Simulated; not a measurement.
# Br2Ba2Co2, r2SCAN: a self-consistent calculation at fixed positions

Program: an electronic-structure code (development build), plane waves with its own PAW datasets. The cell is a known structure type with other elements put in, at an estimated volume. It was generated, and needn't be a real material.

## Input

Lengths are in Å, energies in eV and positions fractional. Keys for the starting density, mixing and convergence are left out.

```yaml
crystal:
  lattice:
    - [4.553287, 0.0, 0.0]
    - [0.0, 4.553287, 0.0]
    - [0.0, 0.0, 7.500385]
  atoms:
    - { symbol: Br, position: [0.25, 0.25, 0.6526] }
    - { symbol: Br, position: [0.75, 0.75, 0.3474] }
    - { symbol: Ba, position: [0.25, 0.25, 0.2091] }
    - { symbol: Ba, position: [0.75, 0.75, 0.7909] }
    - { symbol: Co, position: [0.75, 0.25, 0.0] }
    - { symbol: Co, position: [0.25, 0.75, 0.0] }
kpoints:
  mp_grid: { grid: [4, 4, 3], shift: [0.0, 0.0, 0.5] }
magnetization:
  spin_polarized: false
scf:
  occupations: { method: fermi_dirac }
  lower_state_search: "off"
hamiltonian:
  pseudopotentials: { kind: paw }
  xc: r2scan
basis:
  ecutwfc: 500
```

## Result

- Free energy: -27777.1757 eV per cell, -4629.5293 eV per atom (its zero depends on the PAW datasets)
- Energy extrapolated to zero smearing: -27777.0249 eV per cell
- Valence electrons: 68
- k-points at the start of the run: 12
- Spin: not polarised

Electrons near each atom are the smooth valence density's integral over a sphere (radii in Å: Br 1.40, Ba 1.40, Co 1.39). The spheres may overlap, only waves up to 11 Å⁻¹ are summed, and the values aren't ionic charges.

| Atom | Electrons |
|---|---|
| Br 1 | 6.08 |
| Br 2 | 6.08 |
| Ba 3 | 7.55 |
| Ba 4 | 7.55 |
| Co 5 | 16.43 |
| Co 6 | 16.43 |

Long-wave Fourier components of the smooth valence density, as its integral over the cell times exp(-iG·r), in electrons:

| h k l | d, Å | Re | Im |
|---|---|---|---|
| 0 0 1 | 7.500 | 29.4 | 0.00 |
| 0 1 1 | 3.892 | -2.88 | 0.00 |
| 0 1 -1 | 3.892 | 2.88 | 0.00 |
| 1 0 1 | 3.892 | -2.88 | 0.00 |
| 1 0 -1 | 3.892 | 2.88 | 0.00 |
| 0 0 2 | 3.750 | 16.9 | 0.00 |
| 1 1 0 | 3.220 | 11.9 | 0.00 |
| 1 -1 0 | 3.220 | -11.9 | 0.00 |
| 1 1 1 | 2.959 | 26.7 | 0.00 |
| 1 1 -1 | 2.959 | 26.7 | 0.00 |
| 1 -1 1 | 2.959 | -26.7 | 0.00 |
| 1 -1 -1 | 2.959 | -26.7 | 0.00 |
| 0 1 2 | 2.895 | -8.19 | 0.00 |
| 0 1 -2 | 2.895 | 8.19 | 0.00 |

This state isn't known to be the ground state.
